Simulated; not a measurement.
# Tm2Ru4, r2SCAN: a self-consistent calculation at fixed positions

Program: an electronic-structure code (development build), plane waves with its own PAW datasets. The cell is a known structure type with other elements put in, at an estimated volume. It was generated, and needn't be a real material.

## Input

Lengths are in Å, energies in eV and positions fractional. Keys for the starting density, mixing and convergence are left out.

```yaml
crystal:
  lattice:
    - [0.0, 3.608606, 3.608606]
    - [3.608606, 0.0, 3.608606]
    - [3.608606, 3.608606, 0.0]
  atoms:
    - { symbol: Tm, position: [0.0, 0.0, 0.0] }
    - { symbol: Tm, position: [0.25, 0.25, 0.25] }
    - { symbol: Ru, position: [0.625, 0.625, 0.625] }
    - { symbol: Ru, position: [0.125, 0.625, 0.625] }
    - { symbol: Ru, position: [0.625, 0.625, 0.125] }
    - { symbol: Ru, position: [0.625, 0.125, 0.625] }
kpoints:
  mp_grid: { grid: [4, 4, 4], shift: [0.0, 0.0, 0.0] }
magnetization:
  spin_polarized: false
scf:
  occupations: { method: cold, width: 0.0394 }
hamiltonian:
  pseudopotentials: { kind: paw }
  xc: r2scan
basis:
  ecutwfc: 500
```

## Result

- Free energy: -49406.9234 eV per cell, -8234.4872 eV per atom (its zero depends on the PAW datasets)
- Energy extrapolated to zero smearing: -49406.9234 eV per cell
- Valence electrons: 110
- k-points at the start of the run: 36 (the crystal's symmetry wasn't imposed)
- Spin: not polarised

Electrons near each atom are the smooth valence density's integral over a sphere (radii in Å: Tm 1.40, Ru 1.40). The spheres may overlap, only waves up to 11 Å⁻¹ are summed, and the values aren't ionic charges.

| Atom | Electrons |
|---|---|
| Tm 1 | 21.19 |
| Tm 2 | 21.19 |
| Ru 3 | 15.57 |
| Ru 4 | 15.57 |
| Ru 5 | 15.57 |
| Ru 6 | 15.57 |

Long-wave Fourier components of the smooth valence density, as the integral over the cell of the density times exp(-iG·r), in electrons:

| h k l | d, Å | Re | Im |
|---|---|---|---|
| 0 1 0 | 4.167 | 1.26 | -1.26 |
| 1 0 0 | 4.167 | 1.26 | -1.26 |
| 1 1 1 | 4.167 | 1.26 | 1.26 |
| 0 0 1 | 4.167 | 1.26 | -1.26 |
| 1 1 2 | 2.552 | 28.3 | 0.00 |
| 1 -1 0 | 2.552 | 28.3 | 0.00 |
| 0 1 -1 | 2.552 | 28.3 | 0.00 |
| 1 0 -1 | 2.552 | 28.3 | 0.00 |
| 1 2 1 | 2.552 | 28.3 | 0.00 |
| 2 1 1 | 2.552 | 28.3 | 0.00 |
| 0 1 2 | 2.176 | 21.9 | 21.9 |
| 0 2 1 | 2.176 | 21.9 | 21.9 |
| 1 0 2 | 2.176 | 21.9 | 21.9 |
| 1 2 2 | 2.176 | 21.9 | -21.9 |

This state isn't known to be the ground state. Spin polarisation was switched off, and a magnetic state may lie much lower.
